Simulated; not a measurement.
# Pt15Ge16, PBE: a self-consistent calculation at fixed positions

Program: an electronic-structure code (development build), plane waves with its own PAW datasets. The cell is a crystal's, with a point defect. It was generated, and needn't be a real material.

## Input

Lengths are in Å, energies in eV and positions fractional. Keys for the starting density, mixing and convergence are left out.

```yaml
crystal:
  lattice:
    - [12.456795, -0.027561, -0.032012]
    - [-0.022705, 5.887006, 3.804988]
    - [0.003244, -5.872467, 3.78247]
  atoms:
    - { symbol: Pt, position: [0.077739, 0.627457, 0.621849] }
    - { symbol: Pt, position: [0.591409, 0.147302, 0.093529] }
    - { symbol: Pt, position: [0.612199, 0.628574, 0.652691] }
    - { symbol: Pt, position: [0.383838, 0.374607, 0.328686] }
    - { symbol: Pt, position: [0.414614, 0.878444, 0.874143] }
    - { symbol: Pt, position: [0.922031, 0.428232, 0.436258] }
    - { symbol: Pt, position: [0.927647, 0.886396, 0.83181] }
    - { symbol: Pt, position: [0.354372, 0.606656, 0.141373] }
    - { symbol: Pt, position: [0.340765, 0.116903, 0.608917] }
    - { symbol: Pt, position: [0.835694, 0.598138, 0.103245] }
    - { symbol: Pt, position: [0.857099, 0.121509, 0.604347] }
    - { symbol: Pt, position: [0.173334, 0.879239, 0.397356] }
    - { symbol: Pt, position: [0.158491, 0.385021, 0.83193] }
    - { symbol: Pt, position: [0.66387, 0.919534, 0.405294] }
    - { symbol: Pt, position: [0.64855, 0.396916, 0.895431] }
    - { symbol: Ge, position: [0.277209, 0.187439, 0.985207] }
    - { symbol: Ge, position: [0.302705, 0.727978, 0.525769] }
    - { symbol: Ge, position: [0.793003, 0.145979, 0.008165] }
    - { symbol: Ge, position: [0.823692, 0.699016, 0.537554] }
    - { symbol: Ge, position: [0.211761, 0.290957, 0.466316] }
    - { symbol: Ge, position: [0.177237, 0.815239, 0.971651] }
    - { symbol: Ge, position: [0.732703, 0.311389, 0.468668] }
    - { symbol: Ge, position: [0.69156, 0.76092, 0.93984] }
    - { symbol: Ge, position: [0.041575, 0.551868, 0.272113] }
    - { symbol: Ge, position: [0.049466, 0.037748, 0.732609] }
    - { symbol: Ge, position: [0.560479, 0.559781, 0.254306] }
    - { symbol: Ge, position: [0.565341, 0.058542, 0.731234] }
    - { symbol: Ge, position: [0.477655, 0.982474, 0.27625] }
    - { symbol: Ge, position: [0.460519, 0.473111, 0.779677] }
    - { symbol: Ge, position: [0.947528, 0.992727, 0.263103] }
    - { symbol: Ge, position: [0.9569, 0.45609, 0.803804] }
kpoints:
  mp_grid: { grid: [2, 3, 3], shift: [0.5, 0.5, 0.5] }
magnetization:
  spin_polarized: false
scf:
  occupations: { method: cold, width: 0.0105 }
  lower_state_search: "off"
hamiltonian:
  pseudopotentials: { kind: paw }
  xc: pbe
basis:
  ecutwfc: 420
```

## Result

- Free energy: -256567.6317 eV per cell, -8276.3752 eV per atom (its zero depends on the PAW datasets)
- Energy extrapolated to zero smearing: -256567.6314 eV per cell
- Valence electrons: 494
- k-points at the start of the run: 9
- Spin: not polarised

Electrons near each atom are the smooth valence density's integral over a sphere (radii in Å: Pt 1.40, Ge 1.40). The spheres may overlap, only waves up to 11 Å⁻¹ are summed, and the values aren't ionic charges.

| Atom | Electrons |
|---|---|
| Pt 1 | 17.42 |
| Pt 2 | 17.16 |
| Pt 3 | 17.38 |
| Pt 4 | 17.14 |
| Pt 5 | 16.95 |
| Pt 6 | 17.68 |
| Pt 7 | 17.47 |
| Pt 8 | 16.99 |
| Pt 9 | 17.07 |
| Pt 10 | 16.92 |
| Pt 11 | 17.15 |
| Pt 12 | 17.06 |
| Pt 13 | 17.08 |
| Pt 14 | 17.00 |
| Pt 15 | 17.22 |
| Ge 16 | 12.96 |
| Ge 17 | 13.29 |
| Ge 18 | 12.92 |
| Ge 19 | 13.58 |
| Ge 20 | 13.08 |
| Ge 21 | 12.70 |
| Ge 22 | 13.03 |
| Ge 23 | 13.56 |
| Ge 24 | 13.27 |
| Ge 25 | 13.44 |
| Ge 26 | 12.95 |
| Ge 27 | 13.27 |
| Ge 28 | 12.95 |
| Ge 29 | 12.92 |
| Ge 30 | 12.75 |
| Ge 31 | 13.23 |

Long-wave Fourier components of the smooth valence density, as its integral over the cell times exp(-iG·r), in electrons:

| h k l | d, Å | Re | Im |
|---|---|---|---|
| 1 0 0 | 12.457 | -5.34 | 12.3 |
| 0 1 0 | 6.387 | -10.2 | 10.0 |
| 0 0 1 | 6.364 | -19.9 | 29.6 |
| 2 0 0 | 6.228 | -1.43 | 8.40 |
| 0 1 -1 | 5.880 | -3.25 | -10.5 |
| 1 -1 0 | 5.699 | -11.2 | -11.0 |
| 1 0 -1 | 5.672 | -23.8 | -8.78 |
| 1 1 0 | 5.668 | -8.33 | 10.9 |
| 1 0 1 | 5.663 | -27.3 | 28.5 |
| 1 -1 1 | 5.326 | 8.08 | 7.73 |
| 1 1 -1 | 5.308 | -5.53 | 12.1 |
| 2 -1 0 | 4.474 | -16.4 | -8.60 |
| 2 0 -1 | 4.456 | -13.6 | -16.2 |
| 2 0 1 | 4.447 | 22.4 | 1.55 |

This state isn't known to be the ground state.
